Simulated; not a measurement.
# TeSn, r2SCANh: a self-consistent calculation at fixed positions

Program: an electronic-structure code (development build), plane waves with its own PAW datasets. The cell is a known structure type with other elements put in, then strained and with its atoms displaced. It was generated, and needn't be a real material.

## Input

Lengths are in Å, energies in eV and positions fractional. Keys for the starting density, mixing and convergence are left out.

```yaml
crystal:
  lattice:
    - [0.006982, 3.125025, 3.215334]
    - [3.236507, -0.07132, 3.293636]
    - [3.227045, 3.193865, -0.061859]
  atoms:
    - { symbol: Te, position: [0.996001, 0.02977, 0.006748] }
    - { symbol: Sn, position: [0.498326, 0.482792, 0.519404] }
kpoints:
  mp_grid: { grid: [3, 3, 3], shift: [0, 0, 0] }
magnetization:
  spin_polarized: false
scf:
  occupations: { method: fermi_dirac }
hamiltonian:
  pseudopotentials: { kind: paw }
  xc: r2scanh
basis:
  ecutwfc: 500
```

## Result

The hybrid ran on the mesh above. Its free energy and density were then corrected to a 5×5×5 mesh, by adding the change that an r2SCAN run showed between the two meshes.

- Free energy: -13033.8913 eV per cell, -6516.9457 eV per atom (its zero depends on the PAW datasets)
- Valence electrons: 30
- k-points at the start of the run: 14
- Spin: not polarised

Electrons near each atom are the smooth valence density's integral over a sphere (radii in Å: Te 1.40, Sn 1.40). The spheres may overlap, only waves up to 11 Å⁻¹ are summed, and the values aren't ionic charges.

| Atom | Electrons |
|---|---|
| Te 1 | 14.08 |
| Sn 2 | 11.98 |

Long-wave Fourier components of the smooth valence density, as its integral over the cell times exp(-iG·r), in electrons:

| h k l | d, Å | Re | Im |
|---|---|---|---|
| 0 1 0 | 3.797 | 1.49 | -3.12 |
| 0 0 1 | 3.782 | 1.68 | 0.69 |
| 1 1 1 | 3.687 | 1.34 | -2.20 |
| 1 0 0 | 3.677 | 1.57 | 0.18 |
| 1 1 0 | 3.283 | 18.6 | -0.63 |
| 0 1 1 | 3.228 | 18.3 | -2.41 |
| 1 0 1 | 3.193 | 18.3 | -1.10 |
| 0 1 -1 | 2.340 | 13.3 | 0.39 |
| 1 2 1 | 2.308 | 12.8 | -2.08 |
| 1 0 -1 | 2.296 | 13.3 | 1.30 |
| 1 -1 0 | 2.271 | 12.9 | 0.89 |
| 1 1 2 | 2.269 | 12.9 | -2.48 |
| 2 1 1 | 2.241 | 12.8 | -1.19 |
| 1 2 0 | 1.999 | 0.45 | -3.19 |

This state isn't known to be the ground state.
